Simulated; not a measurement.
# Nb4Ir4Ge4, r2SCAN: a self-consistent calculation at fixed positions

Program: an electronic-structure code (development build), plane waves with its own PAW datasets. The cell is a slab in vacuum. It was generated, and needn't be a real material.

## Input

Lengths are in Å, energies in eV and positions fractional. Keys for the starting density, mixing and convergence are left out.

```yaml
crystal:
  lattice:
    - [10.370357, 0.0, 0.0]
    - [-0.029044, 3.918016, 0.0]
    - [0.0, 0.0, 21.13136954]
  atoms:
    - { symbol: Nb, position: [0.39153, 0.204659, 0.54327354] }
    - { symbol: Nb, position: [0.906732, 0.695547, 0.53904844] }
    - { symbol: Nb, position: [0.680795, 0.247574, 0.46554681] }
    - { symbol: Nb, position: [0.206834, 0.719352, 0.45661624] }
    - { symbol: Ir, position: [0.395808, 0.243223, 0.40224558] }
    - { symbol: Ir, position: [0.610692, 0.714046, 0.57534346] }
    - { symbol: Ir, position: [0.955581, 0.224792, 0.4216916] }
    - { symbol: Ir, position: [0.172652, 0.680168, 0.59775442] }
    - { symbol: Ge, position: [0.118018, 0.24352, 0.52788281] }
    - { symbol: Ge, position: [0.826829, 0.734447, 0.40470631] }
    - { symbol: Ge, position: [0.760502, 0.206588, 0.58849838] }
    - { symbol: Ge, position: [0.481763, 0.732566, 0.47133146] }
kpoints:
  mp_grid: { grid: [2, 5, 1], shift: [0.5, 0.0, 0.0] }
magnetization:
  spin_polarized: false
scf:
  occupations: { method: fermi_dirac }
  lower_state_search: "off"
hamiltonian:
  pseudopotentials: { kind: paw }
  xc: r2scan
efield:
  axis: 3
  dipole_correction: true
  amplitude: -0.22
basis:
  ecutwfc: 500
```

## Result

- Free energy: -83251.1874 eV per cell, -6937.5989 eV per atom (its zero depends on the PAW datasets)
- Energy extrapolated to zero smearing: -83250.9221 eV per cell
- Valence electrons: 176
- k-points at the start of the run: 5
- Spin: not polarised

Electrons near each atom are the smooth valence density's integral over a sphere (radii in Å: Nb 1.40, Ir 1.40, Ge 1.40). The spheres may overlap, only waves up to 11 Å⁻¹ are summed, and the values aren't ionic charges.

| Atom | Electrons |
|---|---|
| Nb 1 | 11.01 |
| Nb 2 | 11.01 |
| Nb 3 | 11.02 |
| Nb 4 | 11.02 |
| Ir 5 | 15.74 |
| Ir 6 | 15.86 |
| Ir 7 | 15.86 |
| Ir 8 | 15.80 |
| Ge 9 | 13.34 |
| Ge 10 | 13.17 |
| Ge 11 | 13.15 |
| Ge 12 | 13.29 |

Long-wave Fourier components of the smooth valence density, as the integral over the cell of the density times exp(-iG·r), in electrons:

| h k l | d, Å | Re | Im |
|---|---|---|---|
| 0 0 1 | 21.131 | -157 | -0.41 |
| 0 0 2 | 10.566 | 108 | 0.23 |
| 1 0 0 | 10.370 | 0.38 | 3.81 |
| 1 0 1 | 9.309 | 0.73 | -2.97 |
| 1 0 -1 | 9.309 | -0.23 | -2.75 |
| 1 0 2 | 7.401 | -2.32 | 0.48 |
| 1 0 -2 | 7.401 | -1.43 | -0.30 |
| 0 0 3 | 7.044 | -46.6 | 0.76 |
| 1 0 3 | 5.827 | 3.65 | 3.57 |
| 1 0 -3 | 5.827 | 4.07 | 4.70 |
| 0 0 4 | 5.283 | -7.70 | -2.26 |
| 2 0 0 | 5.185 | -5.11 | 4.12 |
| 2 0 1 | 5.036 | 26.4 | -12.4 |
| 2 0 -1 | 5.036 | -20.6 | 7.90 |

This state isn't known to be the ground state.
